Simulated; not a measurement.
# Y6Lu2, a composed functional: a self-consistent calculation at fixed positions

Program: an electronic-structure code (development build), plane waves with its own PAW datasets. The cell is a known structure type with other elements put in, at an estimated volume. It was generated, and needn't be a real material.

## Input

Lengths are in Å, energies in eV and positions fractional. Keys for the starting density, mixing and convergence are left out.

```yaml
crystal:
  lattice:
    - [3.653622, 5.381673, 0.0]
    - [3.653622, -5.381673, 0.0]
    - [0.0, 0.0, -4.882754]
  atoms:
    - { symbol: "Y", position: [0.3079, 0.1179, 0.75] }
    - { symbol: "Y", position: [0.6921, 0.8821, 0.25] }
    - { symbol: "Y", position: [0.1179, 0.3079, 0.25] }
    - { symbol: "Y", position: [0.8821, 0.6921, 0.75] }
    - { symbol: Lu, position: [0.3679, 0.6321, 0.75] }
    - { symbol: Lu, position: [0.6321, 0.3679, 0.25] }
    - { symbol: "Y", position: [0.8249, 0.1751, 0.75] }
    - { symbol: "Y", position: [0.1751, 0.8249, 0.25] }
kpoints:
  mp_grid: { grid: [3, 3, 4], shift: [0.5, 0.5, 0.5] }
magnetization:
  spin_polarized: false
scf:
  occupations: { method: fermi_dirac }
  lower_state_search: "off"
hamiltonian:
  pseudopotentials: { kind: paw }
  xc: { exchange: r2scan, correlation: pbesol }
basis:
  ecutwfc: 500
```

## Result

- Free energy: -52705.8260 eV per cell, -6588.2283 eV per atom (its zero depends on the PAW datasets)
- Energy extrapolated to zero smearing: -52705.6844 eV per cell
- Valence electrons: 116
- k-points at the start of the run: 8
- Spin: not polarised

Electrons near each atom are the smooth valence density's integral over a sphere (radii in Å: Y 1.40, Lu 1.40). The spheres may overlap, only waves up to 11 Å⁻¹ are summed, and the values aren't ionic charges.

| Atom | Electrons |
|---|---|
| Y 1 | 9.17 |
| Y 2 | 9.17 |
| Y 3 | 9.17 |
| Y 4 | 9.17 |
| Lu 5 | 23.03 |
| Lu 6 | 23.03 |
| Y 7 | 9.20 |
| Y 8 | 9.20 |

Long-wave Fourier components of the smooth valence density, as its integral over the cell times exp(-iG·r), in electrons:

| h k l | d, Å | Re | Im |
|---|---|---|---|
| 0 1 0 | 6.046 | -15.3 | 0.00 |
| 1 0 0 | 6.046 | -15.3 | 0.00 |
| 1 -1 0 | 5.382 | -1.41 | 0.00 |
| 0 1 1 | 3.799 | -20.2 | 0.00 |
| 0 1 -1 | 3.799 | 20.2 | 0.00 |
| 1 0 1 | 3.799 | 20.2 | 0.00 |
| 1 0 -1 | 3.799 | -20.2 | 0.00 |
| 1 1 0 | 3.654 | 27.9 | 0.00 |
| 1 -1 1 | 3.616 | -24.3 | 0.00 |
| 1 -1 -1 | 3.616 | 24.3 | 0.00 |
| 1 -2 0 | 3.220 | 16.0 | 0.00 |
| 2 -1 0 | 3.220 | 16.0 | 0.00 |
| 0 2 0 | 3.023 | -16.1 | 0.00 |
| 2 0 0 | 3.023 | -16.1 | 0.00 |

This state isn't known to be the ground state.
